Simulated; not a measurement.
# Ge2Cl6Rb2, PBE: a self-consistent calculation at fixed positions

Program: an electronic-structure code (development build), plane waves with its own PAW datasets. The cell is a slab in vacuum. It was generated, and needn't be a real material.

## Input

Lengths are in Å, energies in eV and positions fractional. Keys for the starting density, mixing and convergence are left out.

```yaml
crystal:
  lattice:
    - [6.7841, 0.0, 0.0]
    - [0.056716, 5.650147, 0.0]
    - [0.0, 0.0, 22.792777]
  atoms:
    - { symbol: Ge, position: [0.252333, 0.061607, 0.37292516] }
    - { symbol: Ge, position: [0.766333, 0.595629, 0.61258966] }
    - { symbol: Cl, position: [0.261938, 0.617477, 0.37964021] }
    - { symbol: Cl, position: [0.781594, 0.986105, 0.62707484] }
    - { symbol: Cl, position: [0.04522, 0.069333, 0.44188138] }
    - { symbol: Cl, position: [0.48032, 0.501679, 0.55856411] }
    - { symbol: Cl, position: [0.049143, 0.57992, 0.55765967] }
    - { symbol: Cl, position: [0.503685, 0.062461, 0.44351336] }
    - { symbol: Rb, position: [0.253278, 0.05046, 0.56710856] }
    - { symbol: Rb, position: [0.743384, 0.55079, 0.4315742] }
kpoints:
  mp_grid: { grid: [3, 3, 1], shift: [0.0, 0.0, 0.0] }
magnetization:
  spin_polarized: false
scf:
  occupations: { method: fermi_dirac, width: 0.0325 }
  lower_state_search: "off"
hamiltonian:
  pseudopotentials: { kind: paw }
  xc: pbe
efield:
  axis: 3
  dipole_correction: true
  amplitude: 0.148
basis:
  ecutwfc: 420
```

## Result

- Free energy: -21613.5842 eV per cell, -2161.3584 eV per atom (its zero depends on the PAW datasets)
- Energy extrapolated to zero smearing: -21613.5842 eV per cell
- Valence electrons: 88
- k-points at the start of the run: 5
- Spin: not polarised

Electrons near each atom are the smooth valence density's integral over a sphere (radii in Å: Ge 1.40, Cl 1.28, Rb 1.40). The spheres may overlap, only waves up to 11 Å⁻¹ are summed, and the values aren't ionic charges.

| Atom | Electrons |
|---|---|
| Ge 1 | 12.88 |
| Ge 2 | 12.86 |
| Cl 3 | 6.19 |
| Cl 4 | 6.24 |
| Cl 5 | 6.34 |
| Cl 6 | 6.25 |
| Cl 7 | 6.27 |
| Cl 8 | 6.25 |
| Rb 9 | 7.48 |
| Rb 10 | 7.44 |

Long-wave Fourier components of the smooth valence density, as its integral over the cell times exp(-iG·r), in electrons:

| h k l | d, Å | Re | Im |
|---|---|---|---|
| 0 0 1 | 22.793 | -72.1 | -0.74 |
| 0 0 2 | 11.396 | 33.0 | 0.17 |
| 0 0 3 | 7.598 | 8.73 | 1.72 |
| 1 0 0 | 6.784 | 0.83 | -4.50 |
| 1 0 1 | 6.502 | -19.8 | 5.69 |
| 1 0 -1 | 6.502 | 19.0 | 1.36 |
| 1 0 2 | 5.829 | 24.4 | -4.44 |
| 1 0 -2 | 5.829 | -25.6 | 1.67 |
| 0 0 4 | 5.698 | -34.4 | -3.49 |
| 0 1 0 | 5.650 | 2.32 | 4.91 |
| 0 1 1 | 5.484 | -7.08 | -13.2 |
| 0 1 -1 | 5.484 | 5.41 | 6.20 |
| 0 1 2 | 5.062 | 7.21 | 15.4 |
| 0 1 -2 | 5.062 | -11.7 | -15.3 |

This state isn't known to be the ground state.
